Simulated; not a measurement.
# Pr4Cu4S8, LDA: a self-consistent calculation at fixed positions

Program: an electronic-structure code (development build), plane waves with its own PAW datasets. The cell matches entry 1531685 of the Crystallography Open Database, at 0.983 times its volume per atom.

## Input

Lengths are in Å, energies in eV and positions fractional. Keys for the starting density, mixing and convergence are left out.

```yaml
crystal:
  lattice:
    - [6.518873, 0.0, 0.0]
    - [0.0, 7.18267, 0.0]
    - [-1.031157, 0.0, 6.749646]
  atoms:
    - { symbol: Pr, position: [0.80755, 0.05263, 0.19761] }
    - { symbol: Pr, position: [0.19245, 0.55263, 0.30239] }
    - { symbol: Pr, position: [0.19245, 0.94737, 0.80239] }
    - { symbol: Pr, position: [0.80755, 0.44737, 0.69761] }
    - { symbol: Cu, position: [0.4135, 0.1558, 0.4372] }
    - { symbol: Cu, position: [0.5865, 0.6558, 0.0628] }
    - { symbol: Cu, position: [0.5865, 0.8442, 0.5628] }
    - { symbol: Cu, position: [0.4135, 0.3442, 0.9372] }
    - { symbol: S, position: [0.4116, 0.6161, 0.7196] }
    - { symbol: S, position: [0.5884, 0.1161, 0.7804] }
    - { symbol: S, position: [0.5884, 0.3839, 0.2804] }
    - { symbol: S, position: [0.4116, 0.8839, 0.2196] }
    - { symbol: S, position: [0.0832, 0.2279, 0.5008] }
    - { symbol: S, position: [0.9168, 0.7279, 0.9992] }
    - { symbol: S, position: [0.9168, 0.7721, 0.4992] }
    - { symbol: S, position: [0.0832, 0.2721, 0.0008] }
kpoints:
  mp_grid: { grid: [3, 3, 3], shift: [0.0, 0.5, 0.0] }
magnetization:
  spin_polarized: false
scf:
  occupations: { method: gaussian, width: 0.1171 }
  lower_state_search: "off"
hamiltonian:
  pseudopotentials: { kind: paw }
  xc: lda
basis:
  ecutwfc: 420
```

## Result

- Free energy: -60207.1183 eV per cell, -3762.9449 eV per atom (its zero depends on the PAW datasets)
- Energy extrapolated to zero smearing: -60206.7608 eV per cell
- Valence electrons: 176
- k-points at the start of the run: 10
- Spin: not polarised

Electrons near each atom are the smooth valence density's integral over a sphere (radii in Å: Pr 1.40, Cu 1.40, S 1.32). The spheres may overlap, only waves up to 11 Å⁻¹ are summed, and the values aren't ionic charges.

| Atom | Electrons |
|---|---|
| Pr 1 | 10.41 |
| Pr 2 | 10.41 |
| Pr 3 | 10.41 |
| Pr 4 | 10.41 |
| Cu 5 | 18.66 |
| Cu 6 | 18.66 |
| Cu 7 | 18.66 |
| Cu 8 | 18.66 |
| S 9 | 5.40 |
| S 10 | 5.40 |
| S 11 | 5.40 |
| S 12 | 5.40 |
| S 13 | 5.41 |
| S 14 | 5.41 |
| S 15 | 5.41 |
| S 16 | 5.41 |

Long-wave Fourier components of the smooth valence density, as its integral over the cell times exp(-iG·r), in electrons:

| h k l | d, Å | Re | Im |
|---|---|---|---|
| 1 0 0 | 6.444 | -45.6 | 0.00 |
| 0 1 1 | 4.919 | -23.8 | 0.00 |
| 0 1 -1 | 4.919 | -23.8 | 0.00 |
| 1 1 0 | 4.797 | -20.8 | 0.00 |
| 1 -1 0 | 4.797 | 20.8 | 0.00 |
| 1 1 -1 | 4.136 | 14.9 | 0.00 |
| 1 -1 -1 | 4.136 | 14.9 | 0.00 |
| 1 1 1 | 3.717 | 39.3 | 0.00 |
| 1 -1 1 | 3.717 | 39.3 | 0.00 |
| 0 2 0 | 3.591 | -13.3 | 0.00 |
| 0 0 2 | 3.375 | 23.4 | 0.00 |
| 2 0 0 | 3.222 | 20.7 | 0.00 |
| 1 0 -2 | 3.195 | -56.9 | 0.00 |
| 0 2 1 | 3.171 | -24.0 | 0.00 |

This state isn't known to be the ground state.
